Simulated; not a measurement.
# Ge4Te4O2, r2SCAN: a self-consistent calculation at fixed positions

Program: an electronic-structure code (development build), plane waves with its own PAW datasets. The cell is a slab in vacuum. It was generated, and needn't be a real material.

## Input

Lengths are in Å, energies in eV and positions fractional. Keys for the starting density, mixing and convergence are left out.

```yaml
crystal:
  lattice:
    - [11.315524, 0.0, 0.0]
    - [-0.020443, -6.40767, 0.0]
    - [0.0, 0.0, 18.6844863]
  atoms:
    - { symbol: Ge, position: [0.679964, 0.654188, 0.53379899] }
    - { symbol: Ge, position: [0.806442, 0.125318, 0.45492286] }
    - { symbol: Ge, position: [0.324383, 0.684022, 0.53072515] }
    - { symbol: Ge, position: [0.17227, 0.158732, 0.46578276] }
    - { symbol: Te, position: [0.686212, 0.284816, 0.54507714] }
    - { symbol: Te, position: [0.799687, 0.800183, 0.45829616] }
    - { symbol: Te, position: [0.284281, 0.268454, 0.53856318] }
    - { symbol: Te, position: [0.196439, 0.797599, 0.45937687] }
    - { symbol: O, position: [0.477038, 0.775086, 0.50171429] }
    - { symbol: O, position: [0.009868, 0.265584, 0.5080979] }
kpoints:
  mp_grid: { grid: [2, 3, 1], shift: [0.0, 0.5, 0.0] }
magnetization:
  spin_polarized: false
scf:
  occupations: { method: fermi_dirac, width: 0.0329 }
  lower_state_search: "off"
hamiltonian:
  pseudopotentials: { kind: paw }
  xc: r2scan
efield:
  axis: 3
  dipole_correction: true
basis:
  ecutwfc: 500
```

## Result

- Free energy: -46310.2038 eV per cell, -4631.0204 eV per atom (its zero depends on the PAW datasets)
- Energy extrapolated to zero smearing: -46310.1877 eV per cell
- Valence electrons: 132
- k-points at the start of the run: 4
- Spin: not polarised

Electrons near each atom are the smooth valence density's integral over a sphere (radii in Å: Ge 1.40, Te 1.40, O 0.95). The spheres may overlap, only waves up to 11 Å⁻¹ are summed, and the values aren't ionic charges.

| Atom | Electrons |
|---|---|
| Ge 1 | 13.20 |
| Ge 2 | 13.36 |
| Ge 3 | 13.44 |
| Ge 4 | 13.76 |
| Te 5 | 14.26 |
| Te 6 | 14.73 |
| Te 7 | 14.62 |
| Te 8 | 14.56 |
| O 9 | 5.47 |
| O 10 | 5.37 |

Long-wave Fourier components of the smooth valence density, as its integral over the cell times exp(-iG·r), in electrons:

| h k l | d, Å | Re | Im |
|---|---|---|---|
| 0 0 1 | 18.684 | -127 | -0.73 |
| 1 0 0 | 11.316 | -0.20 | -0.97 |
| 1 0 1 | 9.679 | 0.82 | -8.11 |
| 1 0 -1 | 9.679 | -0.24 | 10.9 |
| 0 0 2 | 9.342 | 111 | 1.23 |
| 1 0 2 | 7.204 | -1.54 | 15.1 |
| 1 0 -2 | 7.204 | 0.42 | -20.3 |
| 0 1 0 | 6.408 | 7.66 | 1.24 |
| 0 0 3 | 6.228 | -89.4 | -1.35 |
| 0 1 1 | 6.061 | -2.32 | -11.1 |
| 0 1 -1 | 6.061 | -12.1 | 8.19 |
| 2 0 0 | 5.658 | -62.8 | -5.39 |
| 1 -1 0 | 5.583 | 14.3 | 11.6 |
| 1 1 0 | 5.568 | 13.1 | -13.0 |

This state isn't known to be the ground state.
